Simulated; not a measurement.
# Se4HgIn2, PBE: a self-consistent calculation at fixed positions

Program: an electronic-structure code (development build), plane waves with its own PAW datasets. The cell is strained, with displaced atoms. It was generated, and needn't be a real material.

## Input

Lengths are in Å, energies in eV and positions fractional. Keys for the starting density, mixing and convergence are left out.

```yaml
crystal:
  lattice:
    - [0.272462, 5.717899, 0.157561]
    - [5.601079, 0.272462, 0.005875]
    - [2.930757, 2.833902, -5.725108]
  atoms:
    - { symbol: Se, position: [0.368968, 0.384036, 0.707875] }
    - { symbol: Se, position: [0.557933, 0.048886, 0.295461] }
    - { symbol: Se, position: [0.846183, 0.852791, 0.722034] }
    - { symbol: Se, position: [0.167515, 0.601016, 0.223413] }
    - { symbol: Hg, position: [0.034369, 0.996275, 0.051989] }
    - { symbol: In, position: [0.719606, 0.250171, 0.492651] }
    - { symbol: In, position: [0.515204, 0.520667, 0.974642] }
kpoints:
  mp_grid: { grid: [4, 4, 3], shift: [0.5, 0.5, 0.0] }
magnetization:
  spin_polarized: false
scf:
  occupations: { method: gaussian, width: 0.0218 }
  lower_state_search: "off"
hamiltonian:
  pseudopotentials: { kind: paw }
  xc: pbe
basis:
  ecutwfc: 420
```

## Result

- Free energy: -46884.9022 eV per cell, -6697.8432 eV per atom (its zero depends on the PAW datasets)
- Energy extrapolated to zero smearing: -46884.9022 eV per cell
- Valence electrons: 110
- k-points at the start of the run: 24
- Spin: not polarised

Electrons near each atom are the smooth valence density's integral over a sphere (radii in Å: Se 1.40, Hg 1.40, In 1.40). The spheres may overlap, only waves up to 11 Å⁻¹ are summed, and the values aren't ionic charges.

| Atom | Electrons |
|---|---|
| Se 1 | 15.23 |
| Se 2 | 15.01 |
| Se 3 | 15.29 |
| Se 4 | 15.51 |
| Hg 5 | 18.78 |
| In 6 | 11.77 |
| In 7 | 11.84 |

Long-wave Fourier components of the smooth valence density, as the integral over the cell of the density times exp(-iG·r), in electrons:

| h k l | d, Å | Re | Im |
|---|---|---|---|
| 0 0 1 | 5.800 | 8.40 | -4.18 |
| 1 0 0 | 5.225 | -3.64 | 1.78 |
| 0 1 1 | 5.034 | 2.82 | 4.59 |
| 0 1 0 | 5.026 | 6.47 | -2.67 |
| 1 0 1 | 5.002 | 3.63 | -17.6 |
| 1 1 1 | 4.191 | 13.1 | -11.8 |
| 1 -1 0 | 3.807 | 15.4 | 2.57 |
| 1 1 0 | 3.462 | 18.6 | 39.7 |
| 1 1 2 | 3.336 | 44.1 | -48.6 |
| 1 0 -1 | 3.284 | 18.6 | -10.3 |
| 1 -1 -1 | 3.240 | 21.8 | -42.0 |
| 0 1 2 | 3.181 | 7.29 | -11.6 |
| 0 1 -1 | 3.176 | -0.04 | 19.7 |
| 1 -1 1 | 3.128 | 26.3 | 39.3 |

This state isn't known to be the ground state.
